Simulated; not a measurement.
# Th2S2O2, r2SCAN: a self-consistent calculation at fixed positions

Program: an electronic-structure code (development build), plane waves with its own PAW datasets. The cell matches entry 4329799 of the Crystallography Open Database, at 1.016 times its volume per atom.

## Input

Lengths are in Å, energies in eV and positions fractional. Keys for the starting density, mixing and convergence are left out.

```yaml
crystal:
  lattice:
    - [3.979019, 0.0, 0.0]
    - [0.0, 3.979019, 0.0]
    - [0.0, 0.0, 6.782628]
  atoms:
    - { symbol: Th, position: [0.25, 0.25, 0.20075] }
    - { symbol: Th, position: [0.75, 0.75, 0.79925] }
    - { symbol: S, position: [0.25, 0.25, 0.6383] }
    - { symbol: S, position: [0.75, 0.75, 0.3617] }
    - { symbol: O, position: [0.75, 0.25, 0.0] }
    - { symbol: O, position: [0.25, 0.75, 0.0] }
kpoints:
  mp_grid: { grid: [5, 5, 3], shift: [0.0, 0.0, 0.5] }
magnetization:
  spin_polarized: false
scf:
  occupations: { method: fermi_dirac, width: 0.1476 }
  lower_state_search: "off"
hamiltonian:
  pseudopotentials: { kind: paw }
  xc: r2scan
basis:
  ecutwfc: 500
```

## Result

- Free energy: -29452.8530 eV per cell, -4908.8088 eV per atom (its zero depends on the PAW datasets)
- Energy extrapolated to zero smearing: -29452.8526 eV per cell
- Valence electrons: 48
- k-points at the start of the run: 12
- Spin: not polarised

Electrons near each atom are the smooth valence density's integral over a sphere (radii in Å: Th 1.40, S 1.32, O 0.95). The spheres may overlap, only waves up to 11 Å⁻¹ are summed, and the values aren't ionic charges.

| Atom | Electrons |
|---|---|
| Th 1 | 8.48 |
| Th 2 | 8.48 |
| S 3 | 5.46 |
| S 4 | 5.46 |
| O 5 | 5.78 |
| O 6 | 5.78 |

Long-wave Fourier components of the smooth valence density, as its integral over the cell times exp(-iG·r), in electrons:

| h k l | d, Å | Re | Im |
|---|---|---|---|
| 0 0 1 | 6.783 | 10.4 | 0.00 |
| 0 1 1 | 3.432 | -4.16 | 0.00 |
| 0 1 -1 | 3.432 | 4.16 | 0.00 |
| 1 0 1 | 3.432 | -4.16 | 0.00 |
| 1 0 -1 | 3.432 | 4.16 | 0.00 |
| 0 0 2 | 3.391 | 0.91 | 0.00 |
| 1 1 0 | 2.814 | -2.77 | 0.00 |
| 1 -1 0 | 2.814 | 2.77 | 0.00 |
| 1 1 1 | 2.599 | 9.13 | 0.00 |
| 1 1 -1 | 2.599 | 9.13 | 0.00 |
| 1 -1 1 | 2.599 | -9.13 | 0.00 |
| 1 -1 -1 | 2.599 | -9.13 | 0.00 |
| 0 1 2 | 2.581 | -7.04 | 0.00 |
| 0 1 -2 | 2.581 | 7.04 | 0.00 |

This state isn't known to be the ground state.
